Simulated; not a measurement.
# F6KI2Sc, PBE with spin-orbit coupling: a self-consistent calculation at fixed positions

Program: an electronic-structure code (development build), plane waves with its own PAW datasets. The cell is a known structure type with other elements put in, at an estimated volume. It was generated, and needn't be a real material.

## Input

Lengths are in Å, energies in eV and positions fractional. Keys for the starting density, mixing and convergence are left out.

```yaml
crystal:
  lattice:
    - [0.0, 4.804834, 4.804834]
    - [4.804834, 0.0, 4.804834]
    - [4.804834, 4.804834, 0.0]
  atoms:
    - { symbol: F, position: [0.773, 0.227, 0.227] }
    - { symbol: F, position: [0.227, 0.773, 0.227] }
    - { symbol: F, position: [0.227, 0.773, 0.773] }
    - { symbol: F, position: [0.773, 0.227, 0.773] }
    - { symbol: F, position: [0.227, 0.227, 0.773] }
    - { symbol: F, position: [0.773, 0.773, 0.227] }
    - { symbol: K, position: [0.5, 0.5, 0.5] }
    - { symbol: I, position: [0.25, 0.25, 0.25] }
    - { symbol: I, position: [0.75, 0.75, 0.75] }
    - { symbol: Sc, position: [0.0, 0.0, 0.0] }
kpoints:
  mp_grid: { grid: [3, 3, 3], shift: [0.0, 0.0, 0.0] }
magnetization:
  noncollinear: true
  spin_orbit: true
scf:
  occupations: { method: gaussian, width: 0.2704 }
hamiltonian:
  pseudopotentials: { kind: paw_fr }
  xc: pbe
total_charge: -1
basis:
  ecutwfc: 420
```

## Result

- Free energy: -23557.7214 eV per cell, -2355.7721 eV per atom (its zero depends on the PAW datasets)
- Energy extrapolated to zero smearing: -23557.4956 eV per cell
- Valence electrons: 97
- k-points at the start of the run: 4
- Spin: spinor wavefunctions, with every site's spin moment under 0.01 μB

Electrons near each atom are the smooth valence density's integral over a sphere (radii in Å: F 0.96, K 1.40, I 1.40, Sc 1.40). The spheres may overlap, only waves up to 11 Å⁻¹ are summed, and the values aren't ionic charges.

| Atom | Electrons |
|---|---|
| F 1 | 6.65 |
| F 2 | 6.65 |
| F 3 | 6.65 |
| F 4 | 6.65 |
| F 5 | 6.65 |
| F 6 | 6.65 |
| K 7 | 7.87 |
| I 8 | 14.85 |
| I 9 | 14.85 |
| Sc 10 | 9.46 |

Long-wave Fourier components of the smooth valence density, as its integral over the cell times exp(-iG·r), in electrons:

| h k l | d, Å | Re | Im |
|---|---|---|---|
| 0 0 1 | 5.548 | 7.20 | 0.00 |
| 0 1 0 | 5.548 | 7.20 | 0.00 |
| 1 0 0 | 5.548 | 7.20 | 0.00 |
| 1 1 1 | 5.548 | 7.20 | 0.00 |
| 0 1 1 | 4.805 | 1.73 | 0.00 |
| 1 0 1 | 4.805 | 1.73 | 0.00 |
| 1 1 0 | 4.805 | 1.73 | 0.00 |
| 0 1 -1 | 3.397 | 23.8 | 0.00 |
| 1 0 -1 | 3.397 | 23.8 | 0.00 |
| 1 1 2 | 3.397 | 23.8 | 0.00 |
| 1 2 1 | 3.397 | 23.8 | 0.00 |
| 1 -1 0 | 3.397 | 23.8 | 0.00 |
| 2 1 1 | 3.397 | 23.8 | 0.00 |
| 0 1 2 | 2.897 | -0.32 | 0.00 |

A later search on this cell and these settings reached a state 5.1 meV per atom lower, so the state above isn't the ground state.
